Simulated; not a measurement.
# V2O4Li2, LDA +U: a self-consistent calculation at fixed positions

Program: an electronic-structure code (development build), plane waves with its own PAW datasets. The cell matches entry 1529719 of the Crystallography Open Database, at 1.017 times its volume per atom.

## Input

Lengths are in Å, energies in eV and positions fractional. Keys for the starting density, mixing and convergence are left out.

```yaml
crystal:
  lattice:
    - [0.0, 1.64746212, 9.90510805]
    - [2.85348099, 0.0, 0.0]
    - [0.0, -1.64746212, 4.95255403]
  atoms:
    - { symbol: V, position: [0.0, 0.5, 0.5], spin: 2.0 }
    - { symbol: V, position: [0.5, 0.0, 0.5], spin: -2.0 }
    - { symbol: O, position: [0.2418, 0.0, 0.2418] }
    - { symbol: O, position: [0.7418, 0.5, 0.2418] }
    - { symbol: O, position: [0.2582, 0.5, 0.7582] }
    - { symbol: O, position: [0.7582, 0.0, 0.7582] }
    - { symbol: Li, position: [0.0, 0.0, 0.0] }
    - { symbol: Li, position: [0.5, 0.5, 0.0] }
kpoints:
  mp_grid: { grid: [4, 6, 7], shift: [0.5, 0.5, 0.0] }
magnetization:
  spin_polarized: true
scf:
  occupations: { method: fermi_dirac }
hamiltonian:
  pseudopotentials: { kind: paw }
  xc: lda
  hubbard:
    projectors: all-electron-ortho-atomic
    sites: [{ species: V, l: d, u: 5.9, j: 0.95 }]
basis:
  ecutwfc: 420
```

## Result

- Free energy: -8347.2358 eV per cell, -1043.4045 eV per atom (its zero depends on the PAW datasets)
- Energy extrapolated to zero smearing: -8347.2358 eV per cell
- Valence electrons: 56
- k-points at the start of the run: 42
- Spin: collinear
- Total spin moment of the cell: about 0.0 μB

Electrons near each atom are the smooth valence density's integral over a sphere (radii in Å: V 1.40, O 0.95, Li 1.40). The spheres may overlap, only waves up to 11 Å⁻¹ are summed, and the values aren't ionic charges. The spin moments are the program's own, from other spheres that don't overlap.

| Atom | Electrons | Spin moment, μB |
|---|---|---|
| V 1 | 13.15 | 1.45 |
| V 2 | 13.15 | -1.45 |
| O 3 | 5.79 | 0.01 |
| O 4 | 5.79 | -0.01 |
| O 5 | 5.79 | -0.01 |
| O 6 | 5.79 | 0.01 |
| Li 7 | 3.33 | 0.00 |
| Li 8 | 3.33 | 0.00 |

Long-wave Fourier components of the smooth valence density, as its integral over the cell times exp(-iG·r), in electrons:

| h k l | d, Å | Re | Im |
|---|---|---|---|
| 2 0 1 | 4.953 | -19.9 | 0.00 |
| 4 0 2 | 2.476 | 2.86 | 0.00 |
| 0 0 1 | 2.438 | -9.76 | 0.00 |
| 1 1 0 | 2.438 | -9.80 | 0.00 |
| 1 -1 0 | 2.438 | -9.80 | 0.00 |
| 2 0 0 | 2.345 | 2.11 | 0.00 |
| 1 1 1 | 2.345 | 2.11 | 0.00 |
| 1 -1 1 | 2.345 | 2.11 | 0.00 |
| 2 0 2 | 2.058 | 27.1 | 0.00 |
| 3 1 1 | 2.058 | 27.2 | 0.00 |
| 3 -1 1 | 2.058 | 27.2 | 0.00 |
| 4 0 1 | 1.900 | -5.07 | 0.00 |
| 3 1 2 | 1.900 | -5.08 | 0.00 |
| 3 -1 2 | 1.900 | -5.08 | 0.00 |

This state isn't known to be the ground state.
